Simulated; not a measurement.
# BiRbF6, a composed functional: a self-consistent calculation at fixed positions

Program: an electronic-structure code (development build), plane waves with its own PAW datasets. The cell is disordered. It was generated, and needn't be a real material.

## Input

Lengths are in Å, energies in eV and positions fractional. Keys for the starting density, mixing and convergence are left out.

```yaml
crystal:
  lattice:
    - [5.473777, 0.174288, 0.672938]
    - [0.465695, 5.579191, -0.045525]
    - [-0.013311, -0.09084, 4.456921]
  atoms:
    - { symbol: Bi, position: [0.616738, 0.444316, 0.591313] }
    - { symbol: Rb, position: [0.077811, 0.954192, 0.929516] }
    - { symbol: F, position: [0.557606, 0.589766, 0.096986] }
    - { symbol: F, position: [0.225747, 0.522493, 0.262394] }
    - { symbol: F, position: [0.392665, 0.131391, 0.385226] }
    - { symbol: F, position: [0.411146, 0.803288, 0.381368] }
    - { symbol: F, position: [0.720002, 0.011427, 0.480716] }
    - { symbol: F, position: [0.053152, 0.302783, 0.450384] }
kpoints:
  mp_grid: { grid: [4, 3, 4], shift: [0.0, 0.0, 0.5] }
magnetization:
  spin_polarized: false
scf:
  occupations: { method: fermi_dirac, width: 0.0228 }
  lower_state_search: "off"
hamiltonian:
  pseudopotentials: { kind: paw }
  xc: { exchange: r2scan, correlation: pbe }
basis:
  ecutwfc: 500
```

## Result

- Free energy: -20536.2605 eV per cell, -2567.0326 eV per atom (its zero depends on the PAW datasets)
- Energy extrapolated to zero smearing: -20536.2569 eV per cell
- Valence electrons: 66
- k-points at the start of the run: 24
- Spin: not polarised

Electrons near each atom are the smooth valence density's integral over a sphere (radii in Å: Bi 1.40, Rb 1.40, F 0.96). The spheres may overlap, only waves up to 11 Å⁻¹ are summed, and the values aren't ionic charges.

| Atom | Electrons |
|---|---|
| Bi 1 | 12.31 |
| Rb 2 | 7.46 |
| F 3 | 6.73 |
| F 4 | 6.58 |
| F 5 | 6.61 |
| F 6 | 6.62 |
| F 7 | 6.68 |
| F 8 | 6.62 |

Long-wave Fourier components of the smooth valence density, as its integral over the cell times exp(-iG·r), in electrons:

| h k l | d, Å | Re | Im |
|---|---|---|---|
| 0 1 0 | 5.558 | -5.29 | -2.94 |
| 1 0 0 | 5.441 | -13.4 | -2.76 |
| 0 0 1 | 4.423 | -20.4 | -12.8 |
| 1 1 0 | 4.138 | 9.38 | -7.40 |
| 1 -1 0 | 3.678 | 5.65 | 4.65 |
| 1 0 1 | 3.658 | -3.30 | 1.26 |
| 0 1 -1 | 3.535 | -3.56 | 9.26 |
| 0 1 1 | 3.391 | 1.79 | 13.2 |
| 1 0 -1 | 3.243 | 17.9 | -8.70 |
| 1 1 1 | 3.119 | 8.71 | 7.56 |
| 1 -1 1 | 2.996 | 20.8 | -0.30 |
| 1 1 -1 | 2.933 | 5.88 | -7.98 |
| 0 2 0 | 2.779 | 12.6 | 0.98 |
| 2 0 0 | 2.721 | 4.33 | -10.6 |

This state isn't known to be the ground state.
